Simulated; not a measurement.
# Co3B2Eu, r2SCAN: a self-consistent calculation at fixed positions

Program: an electronic-structure code (development build), plane waves with its own PAW datasets. The cell is a known structure type with other elements put in, then strained and with its atoms displaced. It was generated, and needn't be a real material.

## Input

Lengths are in Å, energies in eV and positions fractional. Keys for the starting density, mixing and convergence are left out.

```yaml
crystal:
  lattice:
    - [2.611464, 4.481097, -0.007988]
    - [-2.649818, 4.503241, -0.011706]
    - [0.002305, -0.007048, 3.247124]
  atoms:
    - { symbol: Co, position: [0.471758, 0.520501, 0.567362] }
    - { symbol: Co, position: [0.559601, 0.965911, 0.464955] }
    - { symbol: Co, position: [0.000738, 0.496288, 0.475523] }
    - { symbol: B, position: [0.353841, 0.33875, 0.990012] }
    - { symbol: B, position: [0.659465, 0.65453, 0.995759] }
    - { symbol: Eu, position: [0.008516, 0.996252, 0.126197] }
kpoints:
  mp_grid: { grid: [4, 4, 6], shift: [0.5, 0.0, 0.5] }
magnetization:
  spin_polarized: true
scf:
  occupations: { method: fermi_dirac }
hamiltonian:
  pseudopotentials: { kind: paw }
  xc: r2scan
basis:
  ecutwfc: 500
```

## Result

- Free energy: -24487.5451 eV per cell, -4081.2575 eV per atom (its zero depends on the PAW datasets)
- Energy extrapolated to zero smearing: -24487.4579 eV per cell
- Valence electrons: 74
- k-points at the start of the run: 48
- Spin: collinear
- Total spin moment of the cell: about -5.4 μB

Electrons near each atom are the smooth valence density's integral over a sphere (radii in Å: Co 1.39, B 1.15, Eu 1.40). The spheres may overlap, only waves up to 11 Å⁻¹ are summed, and the values aren't ionic charges. The spin moments are the program's own, from other spheres that don't overlap.

| Atom | Electrons | Spin moment, μB |
|---|---|---|
| Co 1 | 17.13 | 1.07 |
| Co 2 | 16.87 | 1.27 |
| Co 3 | 16.88 | -0.75 |
| B 4 | 2.76 | -0.01 |
| B 5 | 2.81 | -0.01 |
| Eu 6 | 14.93 | -6.55 |

Long-wave Fourier components of the smooth valence density, as its integral over the cell times exp(-iG·r), in electrons:

| h k l | d, Å | Re | Im |
|---|---|---|---|
| 0 1 0 | 4.557 | -4.48 | 4.98 |
| 1 0 0 | 4.523 | -3.10 | 2.14 |
| 1 1 0 | 4.492 | -3.35 | 2.45 |
| 0 0 1 | 3.247 | -27.3 | -6.74 |
| 0 1 -1 | 2.649 | 15.8 | 8.31 |
| 0 1 1 | 2.640 | 15.9 | -15.2 |
| 1 0 -1 | 2.639 | 12.8 | 7.85 |
| 1 1 -1 | 2.637 | 17.5 | -5.43 |
| 1 0 1 | 2.637 | 15.8 | -12.9 |
| 1 -1 0 | 2.631 | 0.18 | 9.57 |
| 1 1 1 | 2.626 | 17.3 | 0.81 |
| 1 2 0 | 2.612 | -1.24 | 0.69 |
| 2 1 0 | 2.593 | -2.69 | -9.48 |
| 0 2 0 | 2.278 | 37.0 | 2.57 |

A later search on this cell and these settings reached a state 8.9 meV per atom lower, so the state above isn't the ground state.
